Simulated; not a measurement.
# Ho2Fe4, PBE: a self-consistent calculation at fixed positions

Program: an electronic-structure code (development build), plane waves with its own PAW datasets. The cell is a known structure type with other elements put in, then strained and with its atoms displaced. It was generated, and needn't be a real material.

## Input

Lengths are in Å, energies in eV and positions fractional. Keys for the starting density, mixing and convergence are left out.

```yaml
crystal:
  lattice:
    - [-0.019656, 3.85029, 3.681153]
    - [3.805805, -0.01798, 3.679476]
    - [3.715131, 3.75794, 0.072694]
  atoms:
    - { symbol: Ho, position: [0.017016, 0.992328, 0.950844] }
    - { symbol: Ho, position: [0.25122, 0.282204, 0.268888] }
    - { symbol: Fe, position: [0.635393, 0.590547, 0.612141] }
    - { symbol: Fe, position: [0.139869, 0.625453, 0.631917] }
    - { symbol: Fe, position: [0.552597, 0.613808, 0.158587] }
    - { symbol: Fe, position: [0.609701, 0.122803, 0.699246] }
kpoints:
  mp_grid: { grid: [4, 4, 4], shift: [0.5, 0.5, 0.5] }
magnetization:
  spin_polarized: false
scf:
  occupations: { method: fermi_dirac }
  lower_state_search: "off"
hamiltonian:
  pseudopotentials: { kind: paw }
  xc: pbe
basis:
  ecutwfc: 420
```

## Result

- Free energy: -40553.4668 eV per cell, -6758.9111 eV per atom (its zero depends on the PAW datasets)
- Energy extrapolated to zero smearing: -40552.7054 eV per cell
- Valence electrons: 106
- k-points at the start of the run: 32
- Spin: not polarised

Electrons near each atom are the smooth valence density's integral over a sphere (radii in Å: Ho 1.40, Fe 1.40). The spheres may overlap, only waves up to 11 Å⁻¹ are summed, and the values aren't ionic charges.

| Atom | Electrons |
|---|---|
| Ho 1 | 19.08 |
| Ho 2 | 19.13 |
| Fe 3 | 15.63 |
| Fe 4 | 15.62 |
| Fe 5 | 15.65 |
| Fe 6 | 15.62 |

Long-wave Fourier components of the smooth valence density, as its integral over the cell times exp(-iG·r), in electrons:

| h k l | d, Å | Re | Im |
|---|---|---|---|
| 1 0 0 | 4.360 | -7.11 | -5.70 |
| 0 1 0 | 4.358 | -8.18 | 0.79 |
| 1 1 1 | 4.334 | -0.65 | 5.56 |
| 0 0 1 | 4.221 | -2.46 | 8.71 |
| 1 0 1 | 3.811 | -6.06 | 5.49 |
| 0 1 1 | 3.769 | 10.4 | 9.52 |
| 1 1 0 | 3.643 | 8.43 | 4.01 |
| 1 -1 0 | 2.720 | 23.7 | 1.66 |
| 2 1 1 | 2.661 | 21.0 | 2.98 |
| 1 2 1 | 2.645 | 23.2 | -1.21 |
| 1 1 2 | 2.641 | 18.5 | -12.8 |
| 0 1 -1 | 2.607 | 25.4 | -10.1 |
| 1 0 -1 | 2.594 | 23.6 | -5.43 |
| 2 0 1 | 2.314 | 35.1 | 18.5 |

This state isn't known to be the ground state.
